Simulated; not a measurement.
# NiSi2, HSE06: a self-consistent calculation at fixed positions

Program: an electronic-structure code (development build), plane waves with its own PAW datasets. The cell matches entry 9009024 of the Crystallography Open Database, at 1.029 times its volume per atom.

## Input

Lengths are in Å, energies in eV and positions fractional. Keys for the starting density, mixing and convergence are left out.

```yaml
crystal:
  lattice:
    - [0.0, 2.72354115, 2.72354115]
    - [2.72354115, 0.0, 2.72354115]
    - [2.72354115, 2.72354115, 0.0]
  atoms:
    - { symbol: Ni, position: [0.0, 0.0, 0.0], spin: 2.0 }
    - { symbol: Si, position: [0.25, 0.25, 0.25] }
    - { symbol: Si, position: [0.75, 0.75, 0.75] }
kpoints:
  mp_grid: { grid: [6, 6, 6], shift: [0, 0, 0] }
magnetization:
  spin_polarized: true
scf:
  occupations: { method: fermi_dirac, width: 0.0563 }
hamiltonian:
  pseudopotentials: { kind: paw }
  xc: hse06
basis:
  ecutwfc: 420
```

## Result

- Free energy: -7111.2742 eV per cell, -2370.4247 eV per atom (its zero depends on the PAW datasets)
- Energy extrapolated to zero smearing: -7111.2695 eV per cell
- Valence electrons: 26
- k-points at the start of the run: 16
- Spin: collinear
- Total spin moment of the cell: about 0.0 μB

Electrons near each atom are the smooth valence density's integral over a sphere (radii in Å: Ni 1.38, Si 1.40). The spheres may overlap, only waves up to 11 Å⁻¹ are summed, and the values aren't ionic charges. The spin moments are the program's own, from other spheres that don't overlap.

| Atom | Electrons | Spin moment, μB |
|---|---|---|
| Ni 1 | 18.52 | 0.04 |
| Si 2 | 3.55 | 0.00 |
| Si 3 | 3.55 | 0.00 |

Long-wave Fourier components of the smooth valence density, as its integral over the cell times exp(-iG·r), in electrons:

| h k l | d, Å | Re | Im |
|---|---|---|---|
| 0 0 1 | 3.145 | 14.0 | 0.00 |
| 0 1 0 | 3.145 | 14.0 | 0.00 |
| 1 0 0 | 3.145 | 14.0 | 0.00 |
| 1 1 1 | 3.145 | 14.0 | 0.00 |
| 0 1 1 | 2.724 | 11.5 | 0.00 |
| 1 0 1 | 2.724 | 11.5 | 0.00 |
| 1 1 0 | 2.724 | 11.5 | 0.00 |
| 0 1 -1 | 1.926 | 9.97 | 0.00 |
| 1 0 -1 | 1.926 | 9.97 | 0.00 |
| 1 1 2 | 1.926 | 9.97 | 0.00 |
| 1 -1 0 | 1.926 | 9.97 | 0.00 |
| 1 2 1 | 1.926 | 9.97 | 0.00 |
| 2 1 1 | 1.926 | 9.97 | 0.00 |
| 0 1 2 | 1.642 | 8.55 | 0.00 |

This state isn't known to be the ground state.
